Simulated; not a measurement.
# Li2Hg2, a composed functional: a self-consistent calculation at fixed positions

Program: an electronic-structure code (development build), plane waves with its own PAW datasets. The cell is a known structure type with other elements put in, at an estimated volume, with no exact symmetry. It was generated, and needn't be a real material.

## Input

Lengths are in Å, energies in eV and positions fractional. Keys for the starting density, mixing and convergence are left out.

```yaml
crystal:
  lattice:
    - [3.16935432, -0.08080799, -3.27052627]
    - [0.03278918, 3.27726341, 0.11359716]
    - [3.18591632, 0.14638634, 3.28708926]
  atoms:
    - { symbol: Li, position: [0.014691, 0.03982, 0.012452] }
    - { symbol: Li, position: [0.521159, 0.982218, 0.525094] }
    - { symbol: Hg, position: [0.004771, 0.507232, 0.474823] }
    - { symbol: Hg, position: [0.487619, 0.422962, 0.963548] }
kpoints:
  mp_grid: { grid: [4, 6, 4], shift: [0.5, 0.5, 0.5] }
magnetization:
  spin_polarized: false
scf:
  occupations: { method: gaussian, width: 0.0218 }
  lower_state_search: "off"
hamiltonian:
  pseudopotentials: { kind: paw }
  xc:
    exchange: { pbe: { weight: 1.0, kappa: 0.829, mu: 0.238 } }
    correlation: pbe
basis:
  ecutwfc: 420
```

## Result

- Free energy: -28100.0288 eV per cell, -7025.0072 eV per atom (its zero depends on the PAW datasets)
- Energy extrapolated to zero smearing: -28100.0284 eV per cell
- Valence electrons: 46
- k-points at the start of the run: 48
- Spin: not polarised

Electrons near each atom are the smooth valence density's integral over a sphere (radii in Å: Li 1.40, Hg 1.40). The spheres may overlap, only waves up to 11 Å⁻¹ are summed, and the values aren't ionic charges.

| Atom | Electrons |
|---|---|
| Li 1 | 2.95 |
| Li 2 | 2.91 |
| Hg 3 | 18.63 |
| Hg 4 | 18.65 |

Long-wave Fourier components of the smooth valence density, as its integral over the cell times exp(-iG·r), in electrons:

| h k l | d, Å | Re | Im |
|---|---|---|---|
| 0 0 1 | 4.569 | -0.20 | 1.30 |
| 1 0 0 | 4.550 | 0.05 | -1.64 |
| 1 0 -1 | 3.273 | -22.5 | 4.55 |
| 0 1 0 | 3.271 | -21.4 | -5.91 |
| 1 0 1 | 3.177 | -21.7 | -6.55 |
| 0 1 1 | 2.742 | 2.66 | -6.74 |
| 1 -1 0 | 2.699 | -0.90 | -3.97 |
| 1 1 0 | 2.614 | -1.77 | 6.13 |
| 0 1 -1 | 2.584 | 0.17 | -5.69 |
| 1 -1 -1 | 2.398 | 21.0 | -7.08 |
| 1 1 1 | 2.302 | 19.1 | 6.58 |
| 0 0 2 | 2.284 | 20.3 | 6.32 |
| 2 0 0 | 2.275 | 21.6 | 0.18 |
| 1 -1 1 | 2.256 | 21.1 | -0.52 |

This state isn't known to be the ground state.
